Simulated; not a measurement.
# Ca2I6Cs2, PBE: a self-consistent calculation at fixed positions

Program: an electronic-structure code (development build), plane waves with its own PAW datasets. The cell is a known structure type with other elements put in, at an estimated volume. It was generated, and needn't be a real material.

## Input

Lengths are in Å, energies in eV and positions fractional. Keys for the starting density, mixing and convergence are left out.

```yaml
crystal:
  lattice:
    - [0.0, 8.3172, 0.0]
    - [8.3172, 0.0, 0.0]
    - [4.1586, 4.1586, -6.070231]
  atoms:
    - { symbol: Ca, position: [0.0, 0.0, 0.0] }
    - { symbol: Ca, position: [0.5, 0.5, 0.0] }
    - { symbol: I, position: [0.2258, 0.2258, 0.0] }
    - { symbol: I, position: [0.2258, 0.7742, 0.0] }
    - { symbol: I, position: [0.7742, 0.7742, 0.0] }
    - { symbol: I, position: [0.7742, 0.2258, 0.0] }
    - { symbol: I, position: [0.7139, 0.7139, 0.5722] }
    - { symbol: I, position: [0.2861, 0.2861, 0.4278] }
    - { symbol: Cs, position: [0.75, 0.25, 0.5] }
    - { symbol: Cs, position: [0.25, 0.75, 0.5] }
kpoints:
  mp_grid: { grid: [3, 3, 3], shift: [0.0, 0.0, 0.5] }
magnetization:
  spin_polarized: false
scf:
  occupations: { method: fermi_dirac }
  lower_state_search: "off"
hamiltonian:
  pseudopotentials: { kind: paw }
  xc: pbe
basis:
  ecutwfc: 420
```

## Result

- Free energy: -60065.6756 eV per cell, -6006.5676 eV per atom (its zero depends on the PAW datasets)
- Energy extrapolated to zero smearing: -60065.6756 eV per cell
- Valence electrons: 140
- k-points at the start of the run: 6
- Spin: not polarised

Electrons near each atom are the smooth valence density's integral over a sphere (radii in Å: Ca 1.40, I 1.40, Cs 1.40). The spheres may overlap, only waves up to 11 Å⁻¹ are summed, and the values aren't ionic charges.

| Atom | Electrons |
|---|---|
| Ca 1 | 8.83 |
| Ca 2 | 8.65 |
| I 3 | 15.22 |
| I 4 | 15.22 |
| I 5 | 15.22 |
| I 6 | 15.22 |
| I 7 | 15.22 |
| I 8 | 15.22 |
| Cs 9 | 6.67 |
| Cs 10 | 6.67 |

Long-wave Fourier components of the smooth valence density, as the integral over the cell of the density times exp(-iG·r), in electrons:

| h k l | d, Å | Re | Im |
|---|---|---|---|
| 0 1 0 | 6.862 | 2.41 | 0.00 |
| 0 1 1 | 6.862 | 2.41 | 0.00 |
| 1 0 0 | 6.862 | 2.41 | 0.00 |
| 1 0 1 | 6.862 | 2.41 | 0.00 |
| 0 0 1 | 6.070 | 36.1 | 0.00 |
| 1 1 1 | 5.881 | 34.2 | 0.00 |
| 1 -1 0 | 5.881 | 34.2 | 0.00 |
| 1 1 0 | 4.224 | 2.01 | 0.00 |
| 1 1 2 | 4.224 | 2.01 | 0.00 |
| 1 -1 1 | 4.224 | 2.01 | 0.00 |
| 1 -1 -1 | 4.224 | 2.01 | 0.00 |
| 0 2 1 | 4.159 | 0.50 | 0.00 |
| 2 0 1 | 4.159 | 0.50 | 0.00 |
| 0 1 2 | 3.639 | 22.2 | 0.00 |

This state isn't known to be the ground state.
